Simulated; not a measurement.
# As4Pa2, r2SCAN with spin-orbit coupling: a self-consistent calculation at fixed positions

Program: an electronic-structure code (development build), plane waves with its own PAW datasets. The cell is strained, with displaced atoms. It was generated, and needn't be a real material.

## Input

Lengths are in Å, energies in eV and positions fractional. Keys for the starting density, mixing and convergence are left out.

```yaml
crystal:
  lattice:
    - [4.048198, -0.013594, 0.063749]
    - [-0.013594, 3.979459, -0.017378]
    - [0.130567, -0.035592, 8.030487]
  atoms:
    - { symbol: As, position: [0.04193, 0.515728, 0.362056] }
    - { symbol: As, position: [0.476126, 0.000952, 0.654181] }
    - { symbol: As, position: [0.025955, 0.907212, 0.010325] }
    - { symbol: As, position: [0.589216, 0.495966, 0.973125] }
    - { symbol: Pa, position: [0.912483, 0.451127, 0.702663] }
    - { symbol: Pa, position: [0.473693, 0.089868, 0.254577] }
kpoints:
  mp_grid: { grid: [5, 5, 3], shift: [0.5, 0.0, 0.5] }
magnetization:
  noncollinear: true
  spin_orbit: true
scf:
  occupations: { method: fermi_dirac }
hamiltonian:
  pseudopotentials: { kind: paw_fr }
  xc: r2scan
basis:
  ecutwfc: 500
```

## Result

- Free energy: -46704.2664 eV per cell, -7784.0444 eV per atom (its zero depends on the PAW datasets)
- Energy extrapolated to zero smearing: -46704.1900 eV per cell
- Valence electrons: 86
- k-points at the start of the run: 38
- Spin: spinor wavefunctions, with every site's spin moment under 0.01 μB

Electrons near each atom are the smooth valence density's integral over a sphere (radii in Å: As 1.40, Pa 1.40). The spheres may overlap, only waves up to 11 Å⁻¹ are summed, and the values aren't ionic charges.

| Atom | Electrons |
|---|---|
| As 1 | 14.46 |
| As 2 | 14.44 |
| As 3 | 14.24 |
| As 4 | 14.44 |
| Pa 5 | 9.87 |
| Pa 6 | 9.74 |

Long-wave Fourier components of the smooth valence density, as its integral over the cell times exp(-iG·r), in electrons:

| h k l | d, Å | Re | Im |
|---|---|---|---|
| 0 0 1 | 8.027 | 7.22 | 1.86 |
| 1 0 0 | 4.047 | 0.42 | 2.08 |
| 0 0 2 | 4.014 | 3.67 | -0.58 |
| 0 1 0 | 3.979 | -2.67 | 1.28 |
| 1 0 1 | 3.661 | -6.81 | -2.59 |
| 0 1 -1 | 3.578 | 0.94 | 1.22 |
| 1 0 -1 | 3.568 | 5.71 | 14.8 |
| 0 1 1 | 3.553 | 0.59 | 10.4 |
| 1 0 2 | 2.896 | 5.47 | 15.4 |
| 1 -1 0 | 2.847 | -11.2 | -15.8 |
| 0 1 -2 | 2.838 | -2.38 | 28.8 |
| 1 1 0 | 2.828 | -7.96 | -0.47 |
| 0 1 2 | 2.814 | -4.04 | -12.4 |
| 1 0 -2 | 2.805 | 4.32 | -9.05 |

This state isn't known to be the ground state.
